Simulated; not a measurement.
# GeBaPt2Se4, r2SCAN: a self-consistent calculation at fixed positions

Program: an electronic-structure code (development build), plane waves with its own PAW datasets. The cell is a known structure type with other elements put in, then strained and with its atoms displaced. It was generated, and needn't be a real material.

## Input

Lengths are in Å, energies in eV and positions fractional. Keys for the starting density, mixing and convergence are left out.

```yaml
crystal:
  lattice:
    - [-3.514427, 3.680149, 3.990369]
    - [3.535779, -3.639142, 3.972541]
    - [3.367329, 3.496195, -3.954281]
  atoms:
    - { symbol: Ge, position: [0.489595, 0.487266, 0.984837] }
    - { symbol: Ba, position: [0.994712, 0.989581, 0.974848] }
    - { symbol: Pt, position: [0.700786, 0.205787, 0.484466] }
    - { symbol: Pt, position: [0.285646, 0.794253, 0.49575] }
    - { symbol: Se, position: [0.854243, 0.857824, 0.402589] }
    - { symbol: Se, position: [0.456946, 0.46291, 0.613272] }
    - { symbol: Se, position: [0.152869, 0.523784, 0.983818] }
    - { symbol: Se, position: [0.535486, 0.16113, 0.005519] }
kpoints:
  mp_grid: { grid: [4, 4, 4], shift: [0.5, 0.0, 0.0] }
magnetization:
  spin_polarized: false
scf:
  occupations: { method: fermi_dirac }
  lower_state_search: "off"
hamiltonian:
  pseudopotentials: { kind: paw }
  xc: r2scan
basis:
  ecutwfc: 500
```

## Result

- Free energy: -57257.7448 eV per cell, -7157.2181 eV per atom (its zero depends on the PAW datasets)
- Energy extrapolated to zero smearing: -57257.7014 eV per cell
- Valence electrons: 124
- k-points at the start of the run: 32
- Spin: not polarised

Electrons near each atom are the smooth valence density's integral over a sphere (radii in Å: Ge 1.40, Ba 1.40, Pt 1.40, Se 1.40). The spheres may overlap, only waves up to 11 Å⁻¹ are summed, and the values aren't ionic charges.

| Atom | Electrons |
|---|---|
| Ge 1 | 13.52 |
| Ba 2 | 7.34 |
| Pt 3 | 16.82 |
| Pt 4 | 16.81 |
| Se 5 | 15.09 |
| Se 6 | 15.20 |
| Se 7 | 15.18 |
| Se 8 | 15.21 |

Long-wave Fourier components of the smooth valence density, as its integral over the cell times exp(-iG·r), in electrons:

| h k l | d, Å | Re | Im |
|---|---|---|---|
| 1 0 0 | 5.356 | -23.9 | -1.93 |
| 0 1 -1 | 5.302 | -23.6 | -0.65 |
| 0 1 0 | 5.229 | -8.22 | -2.59 |
| 1 0 -1 | 5.199 | -10.9 | -2.72 |
| 1 -1 0 | 5.077 | -3.26 | -0.62 |
| 0 0 1 | 4.872 | -5.93 | 2.25 |
| 1 1 -1 | 3.981 | -25.2 | 0.68 |
| 1 -1 1 | 3.586 | 2.88 | 4.04 |
| 1 -1 -1 | 3.449 | 5.19 | -3.22 |
| 2 0 -1 | 3.138 | 31.3 | -35.2 |
| 0 2 -1 | 3.128 | 30.0 | -35.8 |
| 1 1 0 | 3.100 | 30.8 | 39.1 |
| 1 1 -2 | 3.066 | 30.9 | 34.4 |
| 2 -1 0 | 3.006 | 6.69 | 22.1 |

This state isn't known to be the ground state.
